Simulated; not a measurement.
# Au3Cd3Ce3, PBE: a self-consistent calculation at fixed positions

Program: an electronic-structure code (development build), plane waves with its own PAW datasets. The cell matches entry 1510075 of the Crystallography Open Database, at 1.030 times its volume per atom.

## Input

Lengths are in Å, energies in eV and positions fractional. Keys for the starting density, mixing and convergence are left out.

```yaml
crystal:
  lattice:
    - [7.905254, 0.0, 0.0]
    - [-3.952627, 6.846151, 0.0]
    - [0.0, 0.0, 4.139982]
  atoms:
    - { symbol: Au, position: [0.0, 0.0, 0.0] }
    - { symbol: Cd, position: [0.7487, 0.0, 0.5] }
    - { symbol: Cd, position: [0.2513, 0.2513, 0.5] }
    - { symbol: Cd, position: [0.0, 0.7487, 0.5] }
    - { symbol: Au, position: [0.3333, 0.6667, 0.5] }
    - { symbol: Au, position: [0.6667, 0.3333, 0.5] }
    - { symbol: Ce, position: [0.40834, 0.0, 0.0] }
    - { symbol: Ce, position: [0.59166, 0.59166, 0.0] }
    - { symbol: Ce, position: [0.0, 0.40834, 0.0] }
kpoints:
  mp_grid: { grid: [3, 3, 4], shift: [0.0, 0.0, 0.5] }
magnetization:
  spin_polarized: false
scf:
  occupations: { method: fermi_dirac }
  lower_state_search: "off"
hamiltonian:
  pseudopotentials: { kind: paw }
  xc: pbe
basis:
  ecutwfc: 420
```

## Result

- Free energy: -83943.3892 eV per cell, -9327.0432 eV per atom (its zero depends on the PAW datasets)
- Energy extrapolated to zero smearing: -83943.0062 eV per cell
- Valence electrons: 153
- k-points at the start of the run: 8
- Spin: not polarised

Electrons near each atom are the smooth valence density's integral over a sphere (radii in Å: Au 1.40, Cd 1.40, Ce 1.40). The spheres may overlap, only waves up to 11 Å⁻¹ are summed, and the values aren't ionic charges.

| Atom | Electrons |
|---|---|
| Au 1 | 17.88 |
| Cd 2 | 18.79 |
| Cd 3 | 18.79 |
| Cd 4 | 18.79 |
| Au 5 | 17.88 |
| Au 6 | 17.88 |
| Ce 7 | 9.27 |
| Ce 8 | 9.27 |
| Ce 9 | 9.27 |

Long-wave Fourier components of the smooth valence density, as its integral over the cell times exp(-iG·r), in electrons:

| h k l | d, Å | Re | Im |
|---|---|---|---|
| 0 1 0 | 6.846 | 11.5 | 0.00 |
| 1 0 0 | 6.846 | 11.5 | 0.00 |
| 1 -1 0 | 6.846 | 11.4 | 0.00 |
| 0 0 1 | 4.140 | -41.7 | 0.00 |
| 1 1 0 | 3.953 | 18.4 | 18.4 |
| 1 -2 0 | 3.953 | 18.4 | 18.4 |
| 2 -1 0 | 3.953 | 18.4 | -18.4 |
| 0 1 1 | 3.543 | 8.13 | 0.00 |
| 0 1 -1 | 3.543 | 8.13 | 0.00 |
| 1 0 1 | 3.543 | 8.13 | 0.00 |
| 1 0 -1 | 3.543 | 8.13 | 0.00 |
| 1 -1 1 | 3.543 | 8.15 | 0.00 |
| 1 -1 -1 | 3.543 | 8.15 | 0.00 |
| 0 2 0 | 3.423 | -4.57 | 0.00 |

This state isn't known to be the ground state.
